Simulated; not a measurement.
# DyBr6LiRb2, PBE: a self-consistent calculation at fixed positions

Program: an electronic-structure code (development build), plane waves with its own PAW datasets. The cell is strained, with displaced atoms. It was generated, and needn't be a real material.

## Input

Lengths are in Å, energies in eV and positions fractional. Keys for the starting density, mixing and convergence are left out.

```yaml
crystal:
  lattice:
    - [-0.09188, 7.61473, 0.049582]
    - [7.778044, -0.09188, -0.015685]
    - [3.85432, 3.725902, -5.62273]
  atoms:
    - { symbol: Dy, position: [0.015444, 0.995269, 0.998388] }
    - { symbol: Br, position: [0.26089, 0.2574, 0.497889] }
    - { symbol: Br, position: [0.787899, 0.77057, 0.499348] }
    - { symbol: Li, position: [0.530331, 0.558469, 0.925654] }
    - { symbol: Br, position: [0.235342, 0.253321, 0.996667] }
    - { symbol: Br, position: [0.287575, 0.773383, 0.943494] }
    - { symbol: Br, position: [0.727524, 0.776677, 0.983906] }
    - { symbol: Br, position: [0.703949, 0.227726, 0.030384] }
    - { symbol: Rb, position: [0.737836, 0.258429, 0.476946] }
    - { symbol: Rb, position: [0.25948, 0.756937, 0.476709] }
kpoints:
  mp_grid: { grid: [3, 3, 3], shift: [0.0, 0.5, 0.0] }
magnetization:
  spin_polarized: false
scf:
  occupations: { method: fermi_dirac }
  lower_state_search: "off"
hamiltonian:
  pseudopotentials: { kind: paw }
  xc: pbe
basis:
  ecutwfc: 420
```

## Result

- Free energy: -34057.0004 eV per cell, -3405.7000 eV per atom (its zero depends on the PAW datasets)
- Energy extrapolated to zero smearing: -34056.5634 eV per cell
- Valence electrons: 83
- k-points at the start of the run: 14
- Spin: not polarised

Electrons near each atom are the smooth valence density's integral over a sphere (radii in Å: Dy 1.40, Br 1.40, Li 1.40, Rb 1.40). The spheres may overlap, only waves up to 11 Å⁻¹ are summed, and the values aren't ionic charges.

| Atom | Electrons |
|---|---|
| Dy 1 | 17.85 |
| Br 2 | 6.08 |
| Br 3 | 6.13 |
| Li 4 | 2.67 |
| Br 5 | 6.15 |
| Br 6 | 6.13 |
| Br 7 | 6.11 |
| Br 8 | 6.07 |
| Rb 9 | 7.43 |
| Rb 10 | 7.43 |

Long-wave Fourier components of the smooth valence density, as its integral over the cell times exp(-iG·r), in electrons:

| h k l | d, Å | Re | Im |
|---|---|---|---|
| 0 1 1 | 6.413 | 13.4 | 0.36 |
| 0 1 0 | 6.391 | 18.1 | 1.22 |
| 1 0 0 | 6.347 | 11.6 | -1.45 |
| 1 0 1 | 6.273 | 14.3 | -1.88 |
| 0 0 1 | 5.639 | 16.1 | 0.73 |
| 1 -1 0 | 5.506 | 16.2 | -1.24 |
| 1 1 1 | 5.376 | 16.0 | -4.87 |
| 1 -1 -1 | 3.963 | 19.5 | -1.31 |
| 1 -1 1 | 3.916 | 18.2 | 3.53 |
| 1 1 0 | 3.904 | 18.4 | -0.57 |
| 0 2 1 | 3.888 | 19.0 | 0.02 |
| 1 1 2 | 3.879 | 18.7 | 4.95 |
| 2 0 1 | 3.806 | 18.7 | -6.64 |
| 0 1 2 | 3.390 | 9.51 | -0.80 |

This state isn't known to be the ground state.
